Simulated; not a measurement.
# Lu, a composed functional: a self-consistent calculation at fixed positions

Program: an electronic-structure code (development build), plane waves with its own PAW datasets. The cell is a known structure type with other elements put in, then strained and with its atoms displaced. It was generated, and needn't be a real material.

## Input

Lengths are in Å, energies in eV and positions fractional. Keys for the starting density, mixing and convergence are left out.

```yaml
crystal:
  lattice:
    - [0.0052, 2.422686, 2.417554]
    - [2.413041, 0.015662, 2.407092]
    - [2.425906, 2.42509, 0.002796]
  atoms:
    - { symbol: Lu, position: [0.86899, 0.064402, 0.001868] }
kpoints:
  mp_grid: { grid: [6, 6, 6], shift: [0.5, 0.0, 0.0] }
magnetization:
  spin_polarized: false
scf:
  occupations: { method: fermi_dirac }
  lower_state_search: "off"
hamiltonian:
  pseudopotentials: { kind: paw }
  xc: { exchange: r2scan, correlation: pbesol }
basis:
  ecutwfc: 500
```

## Result

- Free energy: -14755.2913 eV per cell, -14755.2913 eV per atom (its zero depends on the PAW datasets)
- Energy extrapolated to zero smearing: -14755.2671 eV per cell
- Valence electrons: 25
- k-points at the start of the run: 108
- Spin: not polarised

Electrons near each atom are the smooth valence density's integral over a sphere (radii in Å: Lu 1.40). The spheres may overlap, only waves up to 11 Å⁻¹ are summed, and the values aren't ionic charges.

| Atom | Electrons |
|---|---|
| Lu 1 | 22.85 |

Long-wave Fourier components of the smooth valence density, as its integral over the cell times exp(-iG·r), in electrons:

| h k l | d, Å | Re | Im |
|---|---|---|---|
| 1 1 1 | 2.797 | 15.1 | 6.48 |
| 0 0 1 | 2.793 | 16.4 | -0.19 |
| 1 0 0 | 2.789 | 11.1 | 12.0 |
| 0 1 0 | 2.773 | 15.0 | -6.42 |
| 0 1 1 | 2.417 | 13.6 | -6.02 |
| 1 0 1 | 2.416 | 10.3 | 10.8 |
| 1 1 0 | 2.411 | 13.6 | 6.04 |
| 1 1 2 | 1.715 | 9.75 | 4.06 |
| 2 1 1 | 1.711 | 3.52 | 9.92 |
| 1 0 -1 | 1.710 | 7.06 | 7.80 |
| 1 2 1 | 1.704 | 10.5 | 0.02 |
| 1 -1 0 | 1.702 | 3.52 | 9.85 |
| 0 1 -1 | 1.702 | 9.65 | -4.00 |
| 2 1 2 | 1.461 | 2.83 | 7.68 |

This state isn't known to be the ground state.
